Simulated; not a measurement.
# YH5, PBE: a self-consistent calculation at fixed positions

Program: an electronic-structure code (development build), plane waves with its own PAW datasets. The system is an isolated atom, molecule or cluster in a periodic box.

## Input

Lengths are in Å, energies in eV and positions fractional. Keys for the starting density, mixing and convergence are left out.

```yaml
crystal:
  lattice:
    - [12.654396, 0.0, 0.0]
    - [0.0, 12.654396, 0.0]
    - [0.0, 0.0, 12.654396]
  atoms:
    - { symbol: "Y", position: [0.5, 0.5, 0.5] }
    - { symbol: H, position: [0.662144769, 0.5, 0.5] }
    - { symbol: H, position: [0.418927615, 0.640421489, 0.5] }
    - { symbol: H, position: [0.418927615, 0.359578511, 0.5] }
    - { symbol: H, position: [0.5, 0.5, 0.662144769] }
    - { symbol: H, position: [0.5, 0.5, 0.337855231] }
kpoints:
  mp_grid: { grid: [1, 1, 1], shift: [0.0, 0.0, 0.0] }
magnetization:
  spin_polarized: false
scf:
  occupations: { method: fermi_dirac }
  lower_state_search: "off"
hamiltonian:
  pseudopotentials: { kind: paw }
  xc: pbe
basis:
  ecutwfc: 420
```

## Result

- Free energy: -3921.4626 eV per cell, -653.5771 eV per atom (its zero depends on the PAW datasets)
- Energy extrapolated to zero smearing: -3921.2800 eV per cell
- Valence electrons: 16
- k-points at the start of the run: 1
- Spin: not polarised

Electrons near each atom are the smooth valence density's integral over a sphere (radii in Å: Y 1.40, H 0.66). The spheres may overlap, only waves up to 11 Å⁻¹ are summed, and the values aren't ionic charges.

| Atom | Electrons |
|---|---|
| Y 1 | 8.89 |
| H 2 | 0.59 |
| H 3 | 0.59 |
| H 4 | 0.59 |
| H 5 | 0.57 |
| H 6 | 0.57 |

Long-wave Fourier components of the smooth valence density, as its integral over the cell times exp(-iG·r), in electrons:

| h k l | d, Å | Re | Im |
|---|---|---|---|
| 0 0 1 | 12.654 | -14.3 | 0.00 |
| 0 1 0 | 12.654 | -14.5 | 0.00 |
| 1 0 0 | 12.654 | -14.5 | -0.15 |
| 0 1 1 | 8.948 | 12.9 | 0.00 |
| 0 1 -1 | 8.948 | 12.9 | 0.00 |
| 1 0 1 | 8.948 | 12.9 | 0.14 |
| 1 0 -1 | 8.948 | 12.9 | 0.14 |
| 1 1 0 | 8.948 | 13.2 | -0.28 |
| 1 -1 0 | 8.948 | 13.2 | -0.28 |
| 1 1 1 | 7.306 | -11.7 | 0.27 |
| 1 1 -1 | 7.306 | -11.7 | 0.27 |
| 1 -1 1 | 7.306 | -11.7 | 0.27 |
| 1 -1 -1 | 7.306 | -11.7 | 0.27 |
| 0 0 2 | 6.327 | 10.8 | 0.00 |

This state isn't known to be the ground state.
